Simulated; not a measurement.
# Na2N2O6, PBE: a self-consistent calculation at fixed positions

Program: an electronic-structure code (development build), plane waves with its own PAW datasets. The cell is strained, with displaced atoms. It was generated, and needn't be a real material.

## Input

Lengths are in Å, energies in eV and positions fractional. Keys for the starting density, mixing and convergence are left out.

```yaml
crystal:
  lattice:
    - [2.515301, 4.399716, -0.077145]
    - [-2.484339, 4.38184, -0.005245]
    - [-0.091625, -2.980975, 5.792335]
  atoms:
    - { symbol: Na, position: [0.994304, 0.014813, 0.001369] }
    - { symbol: Na, position: [0.490254, 0.485447, 0.475752] }
    - { symbol: "N", position: [0.264417, 0.250524, 0.771812] }
    - { symbol: "N", position: [0.754885, 0.735022, 0.253028] }
    - { symbol: O, position: [0.467194, 0.01419, 0.739986] }
    - { symbol: O, position: [0.256375, 0.514112, 0.774867] }
    - { symbol: O, position: [0.982824, 0.267798, 0.755383] }
    - { symbol: O, position: [0.485417, 0.998966, 0.242885] }
    - { symbol: O, position: [0.741795, 0.524973, 0.255735] }
    - { symbol: O, position: [0.991593, 0.754235, 0.252829] }
kpoints:
  mp_grid: { grid: [4, 4, 3], shift: [0.5, 0.5, 0.0] }
magnetization:
  spin_polarized: false
scf:
  occupations: { method: fermi_dirac }
  lower_state_search: "off"
hamiltonian:
  pseudopotentials: { kind: paw }
  xc: pbe
basis:
  ecutwfc: 420
```

## Result

- Free energy: -7138.2997 eV per cell, -713.8300 eV per atom (its zero depends on the PAW datasets)
- Energy extrapolated to zero smearing: -7138.2997 eV per cell
- Valence electrons: 64
- k-points at the start of the run: 24
- Spin: not polarised

Electrons near each atom are the smooth valence density's integral over a sphere (radii in Å: Na 1.40, N 1.02, O 0.95). The spheres may overlap, only waves up to 11 Å⁻¹ are summed, and the values aren't ionic charges.

| Atom | Electrons |
|---|---|
| Na 1 | 8.35 |
| Na 2 | 8.34 |
| N 3 | 6.88 |
| N 4 | 7.17 |
| O 5 | 6.30 |
| O 6 | 5.90 |
| O 7 | 5.83 |
| O 8 | 5.88 |
| O 9 | 6.37 |
| O 10 | 6.00 |

Long-wave Fourier components of the smooth valence density, as its integral over the cell times exp(-iG·r), in electrons:

| h k l | d, Å | Re | Im |
|---|---|---|---|
| 0 0 1 | 5.762 | 1.26 | -1.37 |
| 1 1 -1 | 4.274 | 0.02 | -1.05 |
| 0 1 0 | 4.217 | -0.69 | -0.53 |
| 1 0 0 | 4.191 | -0.52 | -0.96 |
| 1 0 -1 | 3.944 | -2.49 | -1.66 |
| 1 1 0 | 3.885 | -2.42 | -0.27 |
| 0 1 -1 | 3.849 | -3.87 | -1.18 |
| 1 1 -2 | 3.109 | 29.3 | -0.41 |
| 0 1 1 | 3.083 | 28.1 | -0.11 |
| 1 0 1 | 3.017 | 28.1 | 0.17 |
| 0 0 2 | 2.881 | -18.5 | 3.93 |
| 1 0 -2 | 2.754 | -0.81 | 0.92 |
| 1 1 1 | 2.692 | -0.09 | -0.63 |
| 0 1 -2 | 2.682 | -0.03 | 2.60 |

This state isn't known to be the ground state.
